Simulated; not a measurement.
# Cs2OC4, r2SCAN50: a self-consistent calculation at fixed positions

Program: an electronic-structure code (development build), plane waves with its own PAW datasets. The cell is a known structure type with other elements put in, at an estimated volume. It was generated, and needn't be a real material.

## Input

Lengths are in Å, energies in eV and positions fractional. Keys for the starting density, mixing and convergence are left out.

```yaml
crystal:
  lattice:
    - [6.226795, 0.0, 0.0]
    - [0.0, 6.226795, 0.0]
    - [0.0, 0.0, 3.928965]
  atoms:
    - { symbol: Cs, position: [0.0, 0.5, 0.5] }
    - { symbol: Cs, position: [0.5, 0.0, 0.5] }
    - { symbol: O, position: [0.0, 0.0, 0.0] }
    - { symbol: C, position: [0.221, 0.221, 0.0] }
    - { symbol: C, position: [0.779, 0.221, 0.0] }
    - { symbol: C, position: [0.779, 0.779, 0.0] }
    - { symbol: C, position: [0.221, 0.779, 0.0] }
kpoints:
  mp_grid: { grid: [2, 2, 3], shift: [0, 0, 0] }
magnetization:
  spin_polarized: false
scf:
  occupations: { method: fermi_dirac, width: 0.0415 }
hamiltonian:
  pseudopotentials: { kind: paw }
  xc: r2scan50
basis:
  ecutwfc: 500
```

## Result

The hybrid ran on the mesh above. Its free energy and density were then corrected to a 3×3×5 mesh, by adding the change that an r2SCAN run showed between the two meshes.

- Free energy: -12914.0691 eV per cell, -1844.8670 eV per atom (its zero depends on the PAW datasets)
- Valence electrons: 40
- k-points at the start of the run: 6
- Spin: not polarised

Electrons near each atom are the smooth valence density's integral over a sphere (radii in Å: Cs 1.40, O 0.95, C 1.06). The spheres may overlap, only waves up to 11 Å⁻¹ are summed, and the values aren't ionic charges.

| Atom | Electrons |
|---|---|
| Cs 1 | 6.73 |
| Cs 2 | 6.73 |
| O 3 | 5.43 |
| C 4 | 3.03 |
| C 5 | 3.03 |
| C 6 | 3.03 |
| C 7 | 3.03 |

Long-wave Fourier components of the smooth valence density, as its integral over the cell times exp(-iG·r), in electrons:

| h k l | d, Å | Re | Im |
|---|---|---|---|
| 0 1 0 | 6.227 | 8.21 | 0.00 |
| 1 0 0 | 6.227 | 8.21 | 0.00 |
| 1 1 0 | 4.403 | -4.97 | 0.00 |
| 1 -1 0 | 4.403 | -4.97 | 0.00 |
| 0 0 1 | 3.929 | 6.43 | 0.00 |
| 0 1 1 | 3.323 | 6.18 | 0.00 |
| 0 1 -1 | 3.323 | 6.18 | 0.00 |
| 1 0 1 | 3.323 | 6.18 | 0.00 |
| 1 0 -1 | 3.323 | 6.18 | 0.00 |
| 0 2 0 | 3.113 | 2.03 | 0.00 |
| 2 0 0 | 3.113 | 2.03 | 0.00 |
| 1 1 1 | 2.932 | 10.0 | 0.00 |
| 1 1 -1 | 2.932 | 10.0 | 0.00 |
| 1 -1 1 | 2.932 | 10.0 | 0.00 |

This state isn't known to be the ground state.
